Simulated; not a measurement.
# In8CoCe2, r2SCAN: a self-consistent calculation at fixed positions

Program: an electronic-structure code (development build), plane waves with its own PAW datasets. The cell is strained, with displaced atoms. It was generated, and needn't be a real material.

## Input

Lengths are in Å, energies in eV and positions fractional. Keys for the starting density, mixing and convergence are left out.

```yaml
crystal:
  lattice:
    - [4.603452, 0.002371, -0.014183]
    - [0.002371, 4.570398, 0.009116]
    - [-0.037447, 0.024068, 12.000703]
  atoms:
    - { symbol: In, position: [0.9985, 0.495984, 0.491163] }
    - { symbol: In, position: [0.53958, 0.013557, 0.484935] }
    - { symbol: In, position: [0.481414, 0.511095, 0.294076] }
    - { symbol: In, position: [0.518736, 0.478929, 0.712479] }
    - { symbol: Co, position: [0.02881, 0.990637, 0.003889] }
    - { symbol: Ce, position: [0.011471, 0.03365, 0.300374] }
    - { symbol: Ce, position: [0.021768, 0.014372, 0.684341] }
    - { symbol: In, position: [0.034884, 0.50237, 0.114636] }
    - { symbol: In, position: [0.505728, 0.985206, 0.110815] }
    - { symbol: In, position: [0.01517, 0.484567, 0.896078] }
    - { symbol: In, position: [0.513742, 0.984167, 0.882486] }
kpoints:
  mp_grid: { grid: [4, 4, 2], shift: [0.0, 0.5, 0.0] }
magnetization:
  spin_polarized: false
scf:
  occupations: { method: methfessel_paxton, width: 0.0285 }
  lower_state_search: standard
hamiltonian:
  pseudopotentials: { kind: paw }
  xc: r2scan
basis:
  ecutwfc: 500
```

## Result

- Free energy: -63208.7967 eV per cell, -5746.2542 eV per atom (its zero depends on the PAW datasets)
- Energy extrapolated to zero smearing: -63208.7967 eV per cell
- Valence electrons: 145
- k-points at the start of the run: 16
- Spin: not polarised

Electrons near each atom are the smooth valence density's integral over a sphere (radii in Å: In 1.40, Co 1.39, Ce 1.40). The spheres may overlap, only waves up to 11 Å⁻¹ are summed, and the values aren't ionic charges.

| Atom | Electrons |
|---|---|
| In 1 | 11.51 |
| In 2 | 11.52 |
| In 3 | 11.56 |
| In 4 | 11.52 |
| Co 5 | 16.79 |
| Ce 6 | 9.41 |
| Ce 7 | 9.34 |
| In 8 | 11.69 |
| In 9 | 11.63 |
| In 10 | 11.63 |
| In 11 | 11.58 |

Long-wave Fourier components of the smooth valence density, as its integral over the cell times exp(-iG·r), in electrons:

| h k l | d, Å | Re | Im |
|---|---|---|---|
| 0 0 1 | 12.001 | 15.5 | -2.79 |
| 0 0 2 | 6.000 | 12.0 | 1.85 |
| 1 0 0 | 4.603 | 10.1 | -3.63 |
| 0 1 0 | 4.570 | 10.1 | -2.09 |
| 1 0 -1 | 4.307 | 16.9 | -4.85 |
| 1 0 1 | 4.289 | 11.3 | -7.03 |
| 0 1 1 | 4.277 | 15.7 | 3.45 |
| 0 1 -1 | 4.265 | 12.5 | 3.65 |
| 0 0 3 | 4.000 | 1.98 | -4.03 |
| 1 0 -2 | 3.663 | 22.9 | 3.12 |
| 0 1 2 | 3.643 | 19.7 | 0.64 |
| 1 0 2 | 3.641 | 20.0 | -2.66 |
| 0 1 -2 | 3.629 | 18.6 | 3.00 |
| 1 1 0 | 3.245 | -8.89 | -0.03 |

This state isn't known to be the ground state.
